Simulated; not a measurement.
# Hf, a composed functional: a self-consistent calculation at fixed positions

Program: an electronic-structure code (development build), plane waves with its own PAW datasets. The system is an isolated atom, molecule or cluster in a periodic box.

## Input

Lengths are in Å, energies in eV and positions fractional. Keys for the starting density, mixing and convergence are left out.

```yaml
crystal:
  lattice:
    - [7.685626, 0.0, 0.0]
    - [0.0, 7.685626, 0.0]
    - [0.0, 0.0, 7.685626]
  atoms:
    - { symbol: Hf, position: [0.5, 0.5, 0.5], spin: 2.0 }
kpoints:
  mp_grid: { grid: [1, 1, 1], shift: [0.0, 0.0, 0.0] }
magnetization:
  spin_polarized: true
scf:
  occupations: { method: fermi_dirac, width: 0.013 }
hamiltonian:
  pseudopotentials: { kind: paw }
  xc: { exchange: pbe, correlation: pbe }
basis:
  ecutwfc: 420
```

## Result

- Free energy: -15715.1628 eV per cell, -15715.1628 eV per atom (its zero depends on the PAW datasets)
- Energy extrapolated to zero smearing: -15715.1628 eV per cell
- Valence electrons: 26
- k-points at the start of the run: 1
- Spin: collinear
- Total spin moment of the cell: about 2.0 μB

Electrons near each atom are the smooth valence density's integral over a sphere (radii in Å: Hf 1.40). The spheres may overlap, only waves up to 11 Å⁻¹ are summed, and the values aren't ionic charges. The spin moments are the program's own, from other spheres that don't overlap.

| Atom | Electrons | Spin moment, μB |
|---|---|---|
| Hf 1 | 23.67 | 1.99 |

Long-wave Fourier components of the smooth valence density, as its integral over the cell times exp(-iG·r), in electrons:

| h k l | d, Å | Re | Im |
|---|---|---|---|
| 0 0 1 | 7.686 | -24.0 | 0.00 |
| 0 1 0 | 7.686 | -24.0 | 0.00 |
| 1 0 0 | 7.686 | -24.0 | 0.00 |
| 0 1 1 | 5.435 | 22.3 | 0.00 |
| 0 1 -1 | 5.435 | 22.3 | 0.00 |
| 1 0 1 | 5.435 | 22.3 | 0.00 |
| 1 0 -1 | 5.435 | 22.3 | 0.00 |
| 1 1 0 | 5.435 | 22.3 | 0.00 |
| 1 -1 0 | 5.435 | 22.3 | 0.00 |
| 1 1 1 | 4.437 | -20.9 | 0.00 |
| 1 1 -1 | 4.437 | -20.9 | 0.00 |
| 1 -1 1 | 4.437 | -20.9 | 0.00 |
| 1 -1 -1 | 4.437 | -20.9 | 0.00 |
| 0 0 2 | 3.843 | 19.9 | 0.00 |

This state isn't known to be the ground state.
